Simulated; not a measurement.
# Fe2Si2Sm2, r2SCAN: a self-consistent calculation at fixed positions

Program: an electronic-structure code (development build), plane waves with its own PAW datasets. The cell is a known structure type with other elements put in, at an estimated volume. It was generated, and needn't be a real material.

## Input

Lengths are in Å, energies in eV and positions fractional. Keys for the starting density, mixing and convergence are left out.

```yaml
crystal:
  lattice:
    - [4.200959, 0.0, 0.0]
    - [-2.10048, 3.638141, 0.0]
    - [0.0, 0.0, 7.698245]
  atoms:
    - { symbol: Fe, position: [0.3333, 0.6667, 0.25] }
    - { symbol: Fe, position: [0.6666, 0.3333, 0.75] }
    - { symbol: Si, position: [0.3333, 0.6667, 0.75] }
    - { symbol: Si, position: [0.6666, 0.3333, 0.25] }
    - { symbol: Sm, position: [0.0, 0.0, 0.0] }
    - { symbol: Sm, position: [0.0, 0.0, 0.5] }
kpoints:
  mp_grid: { grid: [5, 5, 3], shift: [0.0, 0.0, 0.5] }
magnetization:
  spin_polarized: false
scf:
  occupations: { method: fermi_dirac, width: 0.1073 }
  lower_state_search: standard
hamiltonian:
  pseudopotentials: { kind: paw }
  xc: r2scan
basis:
  ecutwfc: 500
```

## Result

- Free energy: -26756.9879 eV per cell, -4459.4980 eV per atom (its zero depends on the PAW datasets)
- Energy extrapolated to zero smearing: -26756.7399 eV per cell
- Valence electrons: 72
- k-points at the start of the run: 18
- Spin: not polarised

Electrons near each atom are the smooth valence density's integral over a sphere (radii in Å: Fe 1.40, Si 1.40, Sm 1.40). The spheres may overlap, only waves up to 11 Å⁻¹ are summed, and the values aren't ionic charges.

| Atom | Electrons |
|---|---|
| Fe 1 | 15.73 |
| Fe 2 | 15.73 |
| Si 3 | 3.46 |
| Si 4 | 3.46 |
| Sm 5 | 13.70 |
| Sm 6 | 13.70 |

Long-wave Fourier components of the smooth valence density, as the integral over the cell of the density times exp(-iG·r), in electrons:

| h k l | d, Å | Re | Im |
|---|---|---|---|
| 0 0 2 | 3.849 | -8.50 | 0.00 |
| 0 1 0 | 3.638 | 6.08 | 0.00 |
| 1 -1 0 | 3.638 | 6.07 | 0.00 |
| 1 0 0 | 3.638 | 6.07 | 0.00 |
| 0 1 1 | 3.289 | 18.5 | 0.00 |
| 0 1 -1 | 3.289 | -18.5 | 0.00 |
| 1 -1 1 | 3.289 | 18.5 | 0.01 |
| 1 -1 -1 | 3.289 | -18.5 | -0.01 |
| 1 0 1 | 3.289 | -18.5 | -0.01 |
| 1 0 -1 | 3.289 | 18.5 | 0.01 |
| 0 1 2 | 2.644 | 26.4 | 0.00 |
| 0 1 -2 | 2.644 | 26.4 | 0.00 |
| 1 0 2 | 2.644 | 26.4 | 0.00 |
| 1 0 -2 | 2.644 | 26.4 | 0.00 |

This state isn't known to be the ground state. Spin polarisation was switched off, and a magnetic state may lie much lower.
